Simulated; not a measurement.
# B2Na2P4K4, PBE: a self-consistent calculation at fixed positions

Program: an electronic-structure code (development build), plane waves with its own PAW datasets. The cell matches entry 8103457 of the Crystallography Open Database, at 0.988 times its volume per atom.

## Input

Lengths are in Å, energies in eV and positions fractional. Keys for the starting density, mixing and convergence are left out.

```yaml
crystal:
  lattice:
    - [0.0, 4.982406, 0.0]
    - [6.254721, -2.491203, 0.0]
    - [-0.063506, 2.491203, -10.328401]
  atoms:
    - { symbol: B, position: [0.5, 0.0, 0.0] }
    - { symbol: Na, position: [0.29713, 0.46063, 0.86637] }
    - { symbol: Na, position: [0.70287, 0.53937, 0.13363] }
    - { symbol: P, position: [0.46684, 0.30779, 0.37411] }
    - { symbol: P, position: [0.53316, 0.69221, 0.62589] }
    - { symbol: K, position: [0.01732, 0.8547, 0.82006] }
    - { symbol: K, position: [0.98268, 0.1453, 0.17994] }
    - { symbol: B, position: [0.5, 0.5, 0.5] }
    - { symbol: P, position: [0.33593, 0.76023, 0.08837] }
    - { symbol: P, position: [0.66407, 0.23977, 0.91163] }
    - { symbol: K, position: [0.17723, 0.7629, 0.40844] }
    - { symbol: K, position: [0.82277, 0.2371, 0.59156] }
kpoints:
  mp_grid: { grid: [4, 3, 2], shift: [0.5, 0.5, 0.5] }
magnetization:
  spin_polarized: false
scf:
  occupations: { method: fermi_dirac }
  lower_state_search: "off"
hamiltonian:
  pseudopotentials: { kind: paw }
  xc: pbe
basis:
  ecutwfc: 420
```

## Result

- Free energy: -12463.4336 eV per cell, -1038.6195 eV per atom (its zero depends on the PAW datasets)
- Energy extrapolated to zero smearing: -12463.4336 eV per cell
- Valence electrons: 80
- k-points at the start of the run: 12
- Spin: not polarised

Electrons near each atom are the smooth valence density's integral over a sphere (radii in Å: B 1.15, Na 1.40, P 1.39, K 1.40). The spheres may overlap, only waves up to 11 Å⁻¹ are summed, and the values aren't ionic charges.

| Atom | Electrons |
|---|---|
| B 1 | 3.10 |
| Na 2 | 8.30 |
| Na 3 | 8.30 |
| P 4 | 4.72 |
| P 5 | 4.72 |
| K 6 | 7.83 |
| K 7 | 7.83 |
| B 8 | 3.11 |
| P 9 | 4.74 |
| P 10 | 4.74 |
| K 11 | 7.84 |
| K 12 | 7.84 |

Long-wave Fourier components of the smooth valence density, as the integral over the cell of the density times exp(-iG·r), in electrons:

| h k l | d, Å | Re | Im |
|---|---|---|---|
| 0 0 1 | 10.328 | 5.94 | 0.00 |
| 0 1 0 | 6.255 | -7.83 | 0.00 |
| 0 1 -1 | 5.365 | 0.33 | 0.00 |
| 0 1 1 | 5.336 | -1.14 | 0.00 |
| 0 0 2 | 5.164 | 3.02 | 0.00 |
| 1 0 0 | 4.519 | 0.24 | 0.00 |
| 1 -1 1 | 4.519 | 0.24 | 0.00 |
| 1 0 1 | 4.515 | 0.95 | 0.00 |
| 1 -1 0 | 4.515 | 0.95 | 0.00 |
| 0 1 -2 | 3.994 | 1.67 | 0.00 |
| 0 1 2 | 3.970 | -7.03 | 0.00 |
| 1 0 -1 | 3.845 | -2.95 | 0.00 |
| 1 -1 2 | 3.845 | -2.95 | 0.00 |
| 1 0 2 | 3.837 | 11.8 | 0.00 |

This state isn't known to be the ground state.
